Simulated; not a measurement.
# Pt12SnGa7, PBE: a self-consistent calculation at fixed positions

Program: an electronic-structure code (development build), plane waves with its own PAW datasets. The cell is a crystal's, with a point defect. It was generated, and needn't be a real material.

## Input

Lengths are in Å, energies in eV and positions fractional. Keys for the starting density, mixing and convergence are left out.

```yaml
crystal:
  lattice:
    - [-6.039652, 0.040775, -0.070093]
    - [-2.205393, -11.607626, 0.030339]
    - [3.081132, -0.046538, 5.360431]
  atoms:
    - { symbol: Pt, position: [0.44729, 0.449778, 0.515662] }
    - { symbol: Pt, position: [0.954018, 0.950326, 0.511149] }
    - { symbol: Pt, position: [0.195115, 0.197426, 0.482098] }
    - { symbol: Pt, position: [0.689075, 0.701073, 0.490633] }
    - { symbol: Pt, position: [0.148165, 0.443349, 0.841029] }
    - { symbol: Pt, position: [0.64092, 0.939687, 0.835372] }
    - { symbol: Pt, position: [0.549755, 0.192688, 0.161887] }
    - { symbol: Pt, position: [0.05961, 0.693123, 0.169675] }
    - { symbol: Sn, position: [0.258886, 0.0009, 0.481905] }
    - { symbol: Ga, position: [0.777787, 0.501981, 0.48312] }
    - { symbol: Ga, position: [0.538125, 0.249113, 0.513162] }
    - { symbol: Ga, position: [0.031678, 0.752054, 0.508838] }
    - { symbol: Ga, position: [0.587166, 0.000445, 0.16643] }
    - { symbol: Ga, position: [0.083087, 0.500785, 0.167278] }
    - { symbol: Ga, position: [0.175416, 0.251375, 0.837234] }
    - { symbol: Ga, position: [0.663517, 0.748202, 0.836998] }
    - { symbol: Pt, position: [0.781435, 0.430747, 0.165905] }
    - { symbol: Pt, position: [0.283498, 0.935306, 0.158695] }
    - { symbol: Pt, position: [0.861403, 0.180215, 0.839297] }
    - { symbol: Pt, position: [0.368046, 0.68106, 0.834565] }
kpoints:
  mp_grid: { grid: [4, 2, 4], shift: [0.5, 0.5, 0.5] }
magnetization:
  spin_polarized: false
scf:
  occupations: { method: fermi_dirac }
  lower_state_search: "off"
hamiltonian:
  pseudopotentials: { kind: paw }
  xc: pbe
basis:
  ecutwfc: 420
```

## Result

- Free energy: -182763.8409 eV per cell, -9138.1920 eV per atom (its zero depends on the PAW datasets)
- Energy extrapolated to zero smearing: -182763.7554 eV per cell
- Valence electrons: 321
- k-points at the start of the run: 16
- Spin: not polarised

Electrons near each atom are the smooth valence density's integral over a sphere (radii in Å: Pt 1.40, Sn 1.40, Ga 1.40). The spheres may overlap, only waves up to 11 Å⁻¹ are summed, and the values aren't ionic charges.

| Atom | Electrons |
|---|---|
| Pt 1 | 17.15 |
| Pt 2 | 17.52 |
| Pt 3 | 17.34 |
| Pt 4 | 17.19 |
| Pt 5 | 17.19 |
| Pt 6 | 17.32 |
| Pt 7 | 17.28 |
| Pt 8 | 17.21 |
| Sn 9 | 13.93 |
| Ga 10 | 13.40 |
| Ga 11 | 13.65 |
| Ga 12 | 13.54 |
| Ga 13 | 13.64 |
| Ga 14 | 13.51 |
| Ga 15 | 13.36 |
| Ga 16 | 13.62 |
| Pt 17 | 17.27 |
| Pt 18 | 17.42 |
| Pt 19 | 17.22 |
| Pt 20 | 17.32 |

Long-wave Fourier components of the smooth valence density, as its integral over the cell times exp(-iG·r), in electrons:

| h k l | d, Å | Re | Im |
|---|---|---|---|
| 0 1 0 | 11.622 | 1.32 | 0.14 |
| 0 2 0 | 5.811 | 0.73 | -0.99 |
| 0 0 1 | 5.324 | -19.7 | -1.57 |
| 1 0 -1 | 5.242 | -1.62 | 2.62 |
| 1 0 0 | 5.134 | -1.02 | -1.57 |
| 1 1 -1 | 5.082 | -25.9 | 2.92 |
| 1 1 0 | 5.002 | -26.6 | 6.37 |
| 0 1 1 | 4.858 | -1.01 | -1.59 |
| 0 1 -1 | 4.823 | 0.99 | -0.59 |
| 1 -1 -1 | 4.524 | 6.66 | 11.5 |
| 1 -1 0 | 4.441 | -4.61 | -11.5 |
| 1 2 -1 | 4.231 | -1.87 | -3.17 |
| 1 2 0 | 4.196 | 2.46 | -0.52 |
| 0 2 1 | 3.944 | 1.81 | -30.8 |

This state isn't known to be the ground state.
